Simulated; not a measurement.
# Ir2Ti2S4, PBE +U: a self-consistent calculation at fixed positions

Program: an electronic-structure code (development build), plane waves with its own PAW datasets. The cell is a known structure type with other elements put in, at an estimated volume. It was generated, and needn't be a real material.

## Input

Lengths are in Å, energies in eV and positions fractional. Keys for the starting density, mixing and convergence are left out.

```yaml
crystal:
  lattice:
    - [0.0, 5.75465403, 0.0]
    - [3.32245222, 0.0, 0.0]
    - [0.0, -1.91821503, 6.55138664]
  atoms:
    - { symbol: Ir, position: [0.0, 0.0, 0.0], spin: 1.0 }
    - { symbol: Ir, position: [0.5, 0.5, 0.0], spin: 1.0 }
    - { symbol: Ti, position: [0.0, 0.5, 0.5], spin: 1.0 }
    - { symbol: Ti, position: [0.5, 0.0, 0.5], spin: 1.0 }
    - { symbol: S, position: [0.22811, 0.0, 0.68433] }
    - { symbol: S, position: [0.72811, 0.5, 0.68433] }
    - { symbol: S, position: [0.27189, 0.5, 0.31567] }
    - { symbol: S, position: [0.77189, 0.0, 0.31567] }
kpoints:
  mp_grid: { grid: [3, 5, 3], shift: [0.0, 0.0, 0.0] }
magnetization:
  spin_polarized: true
scf:
  occupations: { method: fermi_dirac, width: 0.0195 }
hamiltonian:
  pseudopotentials: { kind: paw }
  xc: pbe
  hubbard:
    projectors: all-electron-ortho-atomic
    sites:
      - { species: Ir, l: d, u: 3.52, j: 0.68 }
      - { species: Ti, l: d, u: 5.7, j: 0.64 }
    double_counting: amf
basis:
  ecutwfc: 420
```

## Result

- Free energy: -32479.1110 eV per cell, -4059.8889 eV per atom (its zero depends on the PAW datasets)
- Energy extrapolated to zero smearing: -32479.1110 eV per cell
- Valence electrons: 82
- k-points at the start of the run: 23 (the crystal's symmetry wasn't imposed)
- Spin: collinear
- Total spin moment of the cell: about 2.0 μB

Electrons near each atom are the smooth valence density's integral over a sphere (radii in Å: Ir 1.40, Ti 1.40, S 1.32). The spheres may overlap, only waves up to 11 Å⁻¹ are summed, and the values aren't ionic charges. The spin moments are the program's own, from other spheres that don't overlap.

| Atom | Electrons | Spin moment, μB |
|---|---|---|
| Ir 1 | 15.44 | 0.10 |
| Ir 2 | 15.44 | 0.10 |
| Ti 3 | 11.89 | 0.52 |
| Ti 4 | 11.89 | 0.52 |
| S 5 | 5.73 | 0.05 |
| S 6 | 5.73 | 0.05 |
| S 7 | 5.73 | 0.05 |
| S 8 | 5.73 | 0.05 |

Long-wave Fourier components of the smooth valence density, as its integral over the cell times exp(-iG·r), in electrons:

| h k l | d, Å | Re | Im |
|---|---|---|---|
| 0 0 1 | 6.551 | 0.74 | 0.00 |
| 0 0 2 | 3.276 | 29.0 | 0.00 |
| 1 1 0 | 2.847 | 5.94 | 0.00 |
| 1 -1 0 | 2.847 | 5.94 | 0.00 |
| 2 0 -1 | 2.847 | 5.96 | 0.00 |
| 1 1 -1 | 2.761 | 23.3 | 0.00 |
| 1 -1 -1 | 2.761 | 23.3 | 0.00 |
| 2 0 0 | 2.761 | 23.3 | 0.00 |
| 1 1 1 | 2.483 | 34.4 | 0.00 |
| 1 -1 1 | 2.483 | 34.4 | 0.00 |
| 2 0 -2 | 2.483 | 34.4 | 0.00 |
| 2 0 1 | 2.322 | 7.07 | 0.00 |
| 1 1 -2 | 2.322 | 7.08 | 0.00 |
| 1 -1 -2 | 2.322 | 7.08 | 0.00 |

A later search on this cell and these settings reached a state 7.7 meV per atom lower, so the state above isn't the ground state.
